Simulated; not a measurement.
# Al11I4Br, PBE: a self-consistent calculation at fixed positions

Program: an electronic-structure code (development build), plane waves with its own PAW datasets. The cell is a crystal's, with a point defect. It was generated, and needn't be a real material.

## Input

Lengths are in Å, energies in eV and positions fractional. Keys for the starting density, mixing and convergence are left out.

```yaml
crystal:
  lattice:
    - [6.051963, 0.003498, -0.106171]
    - [-2.738022, 10.364175, 0.161414]
    - [-1.193825, -0.162322, 6.087168]
  atoms:
    - { symbol: Al, position: [0.721257, 0.372101, 0.183162] }
    - { symbol: Al, position: [0.278129, 0.63001, 0.810203] }
    - { symbol: Al, position: [0.993593, 3.3e-05, 0.004263] }
    - { symbol: Al, position: [0.898069, 0.12475, 0.485919] }
    - { symbol: Al, position: [0.111839, 0.876938, 0.519894] }
    - { symbol: I, position: [0.853044, 0.399443, 0.699048] }
    - { symbol: I, position: [0.13694, 0.59987, 0.303359] }
    - { symbol: Al, position: [0.178975, 0.322316, 0.0591] }
    - { symbol: Al, position: [0.829402, 0.679625, 0.946956] }
    - { symbol: Al, position: [0.538669, 0.128709, 0.845523] }
    - { symbol: Al, position: [0.466013, 0.874823, 0.152732] }
    - { symbol: I, position: [0.383312, 0.133395, 0.325733] }
    - { symbol: I, position: [0.614477, 0.864102, 0.663329] }
    - { symbol: Al, position: [0.324293, 0.368787, 0.572954] }
    - { symbol: Al, position: [0.669601, 0.627091, 0.42204] }
    - { symbol: Br, position: [0.449498, 0.459414, 0.278265] }
kpoints:
  mp_grid: { grid: [3, 2, 3], shift: [0.5, 0.5, 0.0] }
magnetization:
  spin_polarized: false
scf:
  occupations: { method: fermi_dirac }
  lower_state_search: "off"
hamiltonian:
  pseudopotentials: { kind: paw }
  xc: pbe
basis:
  ecutwfc: 420
```

## Result

- Free energy: -38733.8382 eV per cell, -2420.8649 eV per atom (its zero depends on the PAW datasets)
- Energy extrapolated to zero smearing: -38733.7170 eV per cell
- Valence electrons: 108
- k-points at the start of the run: 9
- Spin: not polarised

Electrons near each atom are the smooth valence density's integral over a sphere (radii in Å: Al 1.40, I 1.40, Br 1.40). The spheres may overlap, only waves up to 11 Å⁻¹ are summed, and the values aren't ionic charges.

| Atom | Electrons |
|---|---|
| Al 1 | 2.05 |
| Al 2 | 1.73 |
| Al 3 | 1.74 |
| Al 4 | 1.67 |
| Al 5 | 1.69 |
| I 6 | 15.12 |
| I 7 | 15.18 |
| Al 8 | 2.19 |
| Al 9 | 1.75 |
| Al 10 | 1.65 |
| Al 11 | 1.66 |
| I 12 | 15.14 |
| I 13 | 15.13 |
| Al 14 | 2.09 |
| Al 15 | 2.34 |
| Br 16 | 6.90 |

Long-wave Fourier components of the smooth valence density, as its integral over the cell times exp(-iG·r), in electrons:

| h k l | d, Å | Re | Im |
|---|---|---|---|
| 0 1 0 | 10.365 | -10.4 | -1.58 |
| 0 0 1 | 6.067 | -22.6 | -5.85 |
| 1 0 0 | 5.726 | -7.97 | -1.26 |
| 1 -1 0 | 5.654 | -19.4 | -0.45 |
| 0 1 -1 | 5.272 | 3.97 | -4.97 |
| 0 1 1 | 5.200 | -4.73 | 3.79 |
| 0 2 0 | 5.183 | 8.65 | 2.50 |
| 1 0 -1 | 4.674 | 38.8 | -4.02 |
| 1 -1 -1 | 4.610 | 22.0 | 3.83 |
| 1 1 0 | 4.549 | -22.1 | 2.04 |
| 1 -2 0 | 4.441 | 36.1 | 1.51 |
| 1 1 -1 | 3.981 | -15.0 | 1.94 |
| 0 2 -1 | 3.971 | 36.4 | 3.04 |
| 0 2 1 | 3.910 | -39.8 | -4.64 |

This state isn't known to be the ground state.
